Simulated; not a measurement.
# Co2Cu4O6, PBE +U: a self-consistent calculation at fixed positions

Program: an electronic-structure code (development build), plane waves with its own PAW datasets. The cell matches entry 2002500 of the Crystallography Open Database, at 0.992 times its volume per atom.

## Input

Lengths are in Å, energies in eV and positions fractional. Keys for the starting density, mixing and convergence are left out.

```yaml
crystal:
  lattice:
    - [9.38163852, 0.0, 0.0]
    - [0.0, 3.96873672, 0.0]
    - [0.0, 0.0, 3.18886964]
  atoms:
    - { symbol: Co, position: [0.25, 0.25, 0.3432] }
    - { symbol: Co, position: [0.75, 0.75, 0.6568] }
    - { symbol: Cu, position: [0.0843, 0.75, 0.8067] }
    - { symbol: Cu, position: [0.4157, 0.75, 0.8067] }
    - { symbol: Cu, position: [0.5843, 0.25, 0.1933] }
    - { symbol: Cu, position: [0.9157, 0.25, 0.1933] }
    - { symbol: O, position: [0.25, 0.75, 0.437] }
    - { symbol: O, position: [0.75, 0.25, 0.563] }
    - { symbol: O, position: [0.09, 0.25, 0.866] }
    - { symbol: O, position: [0.41, 0.25, 0.866] }
    - { symbol: O, position: [0.59, 0.75, 0.134] }
    - { symbol: O, position: [0.91, 0.75, 0.134] }
kpoints:
  mp_grid: { grid: [2, 5, 6], shift: [0.5, 0.0, 0.5] }
magnetization:
  spin_polarized: true
scf:
  occupations: { method: fermi_dirac, width: 0.0237 }
hamiltonian:
  pseudopotentials: { kind: paw }
  xc: pbe
  hubbard:
    projectors: all-electron-ortho-atomic
    sites:
      - { species: Co, l: d, u_eff: 4.45 }
      - { species: Cu, l: d, u_eff: 6.16 }
basis:
  ecutwfc: 420
```

## Result

- Free energy: -40142.2595 eV per cell, -3345.1883 eV per atom (its zero depends on the PAW datasets)
- Energy extrapolated to zero smearing: -40142.2594 eV per cell
- Valence electrons: 146
- k-points at the start of the run: 30 (the crystal's symmetry wasn't imposed)
- Spin: collinear
- Total spin moment of the cell: about 2.0 μB

Electrons near each atom are the smooth valence density's integral over a sphere (radii in Å: Co 1.39, Cu 1.40, O 0.95). The spheres may overlap, only waves up to 11 Å⁻¹ are summed, and the values aren't ionic charges. The spin moments are the program's own, from other spheres that don't overlap.

| Atom | Electrons | Spin moment, μB |
|---|---|---|
| Co 1 | 16.50 | 2.52 |
| Co 2 | 16.50 | 2.52 |
| Cu 3 | 18.98 | -0.64 |
| Cu 4 | 18.98 | -0.64 |
| Cu 5 | 18.98 | -0.64 |
| Cu 6 | 18.98 | -0.64 |
| O 7 | 5.74 | -0.10 |
| O 8 | 5.74 | -0.10 |
| O 9 | 5.71 | -0.15 |
| O 10 | 5.71 | -0.15 |
| O 11 | 5.71 | -0.15 |
| O 12 | 5.71 | -0.15 |

Long-wave Fourier components of the smooth valence density, as its integral over the cell times exp(-iG·r), in electrons:

| h k l | d, Å | Re | Im |
|---|---|---|---|
| 2 0 0 | 4.691 | 1.84 | 0.00 |
| 1 1 0 | 3.655 | 3.73 | 0.00 |
| 1 -1 0 | 3.655 | -3.73 | 0.00 |
| 0 0 1 | 3.189 | 10.3 | 0.00 |
| 1 0 1 | 3.019 | 10.3 | 0.00 |
| 1 0 -1 | 3.019 | -10.3 | 0.00 |
| 2 0 1 | 2.637 | 34.1 | 0.00 |
| 2 0 -1 | 2.637 | 34.1 | 0.00 |
| 0 1 1 | 2.486 | -53.6 | 0.00 |
| 0 1 -1 | 2.486 | 53.5 | 0.00 |
| 3 1 0 | 2.456 | 51.7 | 0.00 |
| 3 -1 0 | 2.456 | -51.7 | 0.00 |
| 1 1 1 | 2.403 | 9.03 | 0.00 |
| 1 1 -1 | 2.403 | 9.00 | 0.00 |

This state isn't known to be the ground state.
